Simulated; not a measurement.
# NiHg, PBE: a self-consistent calculation at fixed positions

Program: an electronic-structure code (development build), plane waves with its own PAW datasets. The cell is strained, with displaced atoms. It was generated, and needn't be a real material.

## Input

Lengths are in Å, energies in eV and positions fractional. Keys for the starting density, mixing and convergence are left out.

```yaml
crystal:
  lattice:
    - [2.882863, -0.061629, 0.075446]
    - [-0.061629, 2.928783, -0.101779]
    - [0.079363, -0.107064, 3.069481]
  atoms:
    - { symbol: Ni, position: [0.45194, 0.501826, 0.451659] }
    - { symbol: Hg, position: [0.949039, 0.154336, 0.995333] }
kpoints:
  mp_grid: { grid: [6, 6, 6], shift: [0.0, 0.0, 0.0] }
magnetization:
  spin_polarized: false
scf:
  occupations: { method: gaussian, width: 0.09 }
  lower_state_search: "off"
hamiltonian:
  pseudopotentials: { kind: paw }
  xc: pbe
basis:
  ecutwfc: 420
```

## Result

- Free energy: -19650.8119 eV per cell, -9825.4059 eV per atom (its zero depends on the PAW datasets)
- Energy extrapolated to zero smearing: -19650.8095 eV per cell
- Valence electrons: 38
- k-points at the start of the run: 112
- Spin: not polarised

Electrons near each atom are the smooth valence density's integral over a sphere (radii in Å: Ni 1.38, Hg 1.40). The spheres may overlap, only waves up to 11 Å⁻¹ are summed, and the values aren't ionic charges.

| Atom | Electrons |
|---|---|
| Ni 1 | 18.42 |
| Hg 2 | 19.23 |

Long-wave Fourier components of the smooth valence density, as its integral over the cell times exp(-iG·r), in electrons:

| h k l | d, Å | Re | Im |
|---|---|---|---|
| 0 0 1 | 3.061 | -0.50 | -3.78 |
| 0 1 0 | 2.922 | -6.61 | -9.95 |
| 1 0 0 | 2.878 | -1.37 | -0.20 |
| 0 1 -1 | 2.189 | 15.5 | -10.9 |
| 1 0 1 | 2.151 | 17.2 | 9.30 |
| 1 -1 0 | 2.092 | 12.7 | 11.3 |
| 1 0 -1 | 2.047 | 18.4 | 2.27 |
| 0 1 1 | 2.045 | 14.9 | -3.35 |
| 1 1 0 | 2.011 | 16.3 | -1.67 |
| 1 -1 1 | 1.800 | -6.22 | 0.69 |
| 1 1 -1 | 1.690 | -4.58 | -3.44 |
| 1 1 1 | 1.671 | -2.85 | -8.22 |
| 1 -1 -1 | 1.663 | -7.17 | 5.15 |
| 0 0 2 | 1.530 | 11.1 | 4.87 |

This state isn't known to be the ground state.
